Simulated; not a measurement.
# S4Ce2Na2, r2SCAN +U: a self-consistent calculation at fixed positions

Program: an electronic-structure code (development build), plane waves with its own PAW datasets. The cell is a known structure type with other elements put in, at an estimated volume. It was generated, and needn't be a real material.

## Input

Lengths are in Å, energies in eV and positions fractional. Keys for the starting density, mixing and convergence are left out.

```yaml
crystal:
  lattice:
    - [1.777711, 3.079084, 0.0]
    - [-1.777711, 3.079084, 0.0]
    - [0.0, 0.0, 15.337112]
  atoms:
    - { symbol: S, position: [0.3333, 0.3334, 0.142] }
    - { symbol: S, position: [0.6666, 0.6667, 0.642] }
    - { symbol: S, position: [0.3333, 0.3334, 0.358] }
    - { symbol: S, position: [0.6667, 0.6667, 0.858] }
    - { symbol: Ce, position: [0.0, 0.0, 0.25], spin: 1.0 }
    - { symbol: Ce, position: [0.0, 0.0, 0.75], spin: 1.0 }
    - { symbol: Na, position: [0.0, 0.0, 0.0] }
    - { symbol: Na, position: [0.0, 0.0, 0.5] }
kpoints:
  mp_grid: { grid: [6, 6, 2], shift: [0.0, 0.0, 0.5] }
magnetization:
  spin_polarized: true
scf:
  occupations: { method: fermi_dirac }
hamiltonian:
  pseudopotentials: { kind: paw }
  xc: r2scan
  hubbard:
    projectors: all-electron-ortho-atomic
    sites: [{ species: Ce, l: f, u_eff: 3.61 }]
    double_counting: amf
basis:
  ecutwfc: 500
```

## Result

- Free energy: -19794.7249 eV per cell, -2474.3406 eV per atom (its zero depends on the PAW datasets)
- Energy extrapolated to zero smearing: -19794.7249 eV per cell
- Valence electrons: 66
- k-points at the start of the run: 36 (the crystal's symmetry wasn't imposed)
- Spin: collinear
- Total spin moment of the cell: about 2.0 μB

Electrons near each atom are the smooth valence density's integral over a sphere (radii in Å: S 1.32, Ce 1.40, Na 1.40). The spheres may overlap, only waves up to 11 Å⁻¹ are summed, and the values aren't ionic charges. The spin moments are the program's own, from other spheres that don't overlap.

| Atom | Electrons | Spin moment, μB |
|---|---|---|
| S 1 | 5.58 | -0.01 |
| S 2 | 5.58 | 0.00 |
| S 3 | 5.58 | 0.00 |
| S 4 | 5.58 | -0.01 |
| Ce 5 | 9.69 | 0.94 |
| Ce 6 | 9.69 | 0.94 |
| Na 7 | 8.22 | 0.00 |
| Na 8 | 8.22 | 0.00 |

Long-wave Fourier components of the smooth valence density, as the integral over the cell of the density times exp(-iG·r), in electrons:

| h k l | d, Å | Re | Im |
|---|---|---|---|
| 0 0 2 | 7.669 | -8.09 | 0.00 |
| 0 0 4 | 3.834 | 13.4 | 0.00 |
| 0 1 0 | 3.079 | 17.5 | 0.00 |
| 1 0 0 | 3.079 | 17.5 | 0.00 |
| 1 1 0 | 3.079 | 17.5 | 0.00 |
| 0 1 1 | 3.019 | -7.53 | 0.00 |
| 0 1 -1 | 3.019 | 7.52 | 0.00 |
| 1 0 1 | 3.019 | -7.53 | 0.00 |
| 1 0 -1 | 3.019 | 7.52 | 0.00 |
| 1 1 1 | 3.019 | 7.52 | 0.00 |
| 1 1 -1 | 3.019 | -7.53 | 0.00 |
| 0 1 2 | 2.857 | 5.54 | 0.00 |
| 0 1 -2 | 2.857 | 5.57 | 0.00 |
| 1 0 2 | 2.857 | 5.54 | 0.00 |

This state isn't known to be the ground state. An open f shell has many self-consistent states, and a run often ends in a higher one.
